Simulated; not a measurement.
# PuCs2Cl4O2, r2SCAN +U: a self-consistent calculation at fixed positions

Program: an electronic-structure code (development build), plane waves with its own PAW datasets. The cell matches entry 4337001 of the Crystallography Open Database, at 1.000 times its volume per atom.

## Input

Lengths are in Å, energies in eV and positions fractional. Keys for the starting density, mixing and convergence are left out.

```yaml
crystal:
  lattice:
    - [5.8925, 3.8467, 0.0]
    - [5.8925, -3.8467, 0.0]
    - [0.78299, 0.0, -5.67474]
  symmetry: { detect: false, time_reversal: true }
  atoms:
    - { symbol: Pu, position: [0.5, 0.5, 0.0], spin: 5.0 }
    - { symbol: Cs, position: [0.84071, 0.84071, 0.30749] }
    - { symbol: Cs, position: [0.15929, 0.15929, 0.69251] }
    - { symbol: Cl, position: [0.64639, 0.14595, 0.78747] }
    - { symbol: Cl, position: [0.85405, 0.35361, 0.21253] }
    - { symbol: Cl, position: [0.35361, 0.85405, 0.21253] }
    - { symbol: Cl, position: [0.14595, 0.64639, 0.78747] }
    - { symbol: O, position: [0.3844, 0.3844, 0.2271] }
    - { symbol: O, position: [0.6156, 0.6156, 0.7729] }
kpoints:
  mp_grid: { grid: [3, 3, 3], shift: [0.0, 0.0, 0.5] }
magnetization:
  spin_polarized: true
scf:
  occupations: { method: fermi_dirac, width: 0.0708 }
  lower_state_search: standard
hamiltonian:
  pseudopotentials: { kind: paw }
  xc: r2scan
  hubbard:
    projectors: all-electron-ortho-atomic
    sites:
      - { species: Pu, l: f, u_eff: 2.28 }
      - { species: Cl, l: p, u_eff: 0.0 }
    v: [{ species: [Pu, Cl], l: [f, p], v: 1.44, r_cut: 3.196 }]
basis:
  ecutwfc: 500
```

## Result

- Free energy: -31936.0997 eV per cell, -3548.4555 eV per atom (its zero depends on the PAW datasets)
- Energy extrapolated to zero smearing: -31936.0997 eV per cell
- Valence electrons: 74
- k-points at the start of the run: 14
- Spin: collinear
- Total spin moment of the cell: about 2.0 μB

Electrons near each atom are the smooth valence density's integral over a sphere (radii in Å: Pu 1.40, Cs 1.40, Cl 1.28, O 0.95). The spheres may overlap, only waves up to 11 Å⁻¹ are summed, and the values aren't ionic charges. The spin moments are the program's own, from other spheres that don't overlap.

| Atom | Electrons | Spin moment, μB |
|---|---|---|
| Pu 1 | 14.52 | 1.66 |
| Cs 2 | 6.69 | 0.00 |
| Cs 3 | 6.69 | 0.00 |
| Cl 4 | 6.24 | -0.01 |
| Cl 5 | 6.24 | -0.01 |
| Cl 6 | 6.24 | -0.01 |
| Cl 7 | 6.24 | -0.01 |
| O 8 | 5.83 | -0.11 |
| O 9 | 5.83 | -0.11 |

Long-wave Fourier components of the smooth valence density, as the integral over the cell of the density times exp(-iG·r), in electrons:

| h k l | d, Å | Re | Im |
|---|---|---|---|
| 1 0 0 | 6.424 | -14.1 | 0.00 |
| 0 1 0 | 6.424 | -14.1 | 0.00 |
| 1 1 0 | 5.837 | 14.7 | 0.00 |
| 0 0 1 | 5.675 | 14.9 | 0.00 |
| 1 0 1 | 4.421 | -12.5 | 0.00 |
| 0 1 1 | 4.421 | -12.5 | 0.00 |
| 1 1 1 | 4.379 | 13.2 | 0.00 |
| 0 1 -1 | 4.103 | -13.7 | 0.00 |
| 1 0 -1 | 4.103 | -13.7 | 0.00 |
| 1 -1 0 | 3.847 | 9.74 | 0.00 |
| 1 1 -1 | 3.817 | 11.9 | 0.00 |
| 1 2 0 | 3.473 | -10.8 | 0.00 |
| 2 1 0 | 3.473 | -10.8 | 0.00 |
| 2 0 0 | 3.212 | 2.07 | 0.00 |

This state isn't known to be the ground state. An open f shell has many self-consistent states, and a run often ends in a higher one.
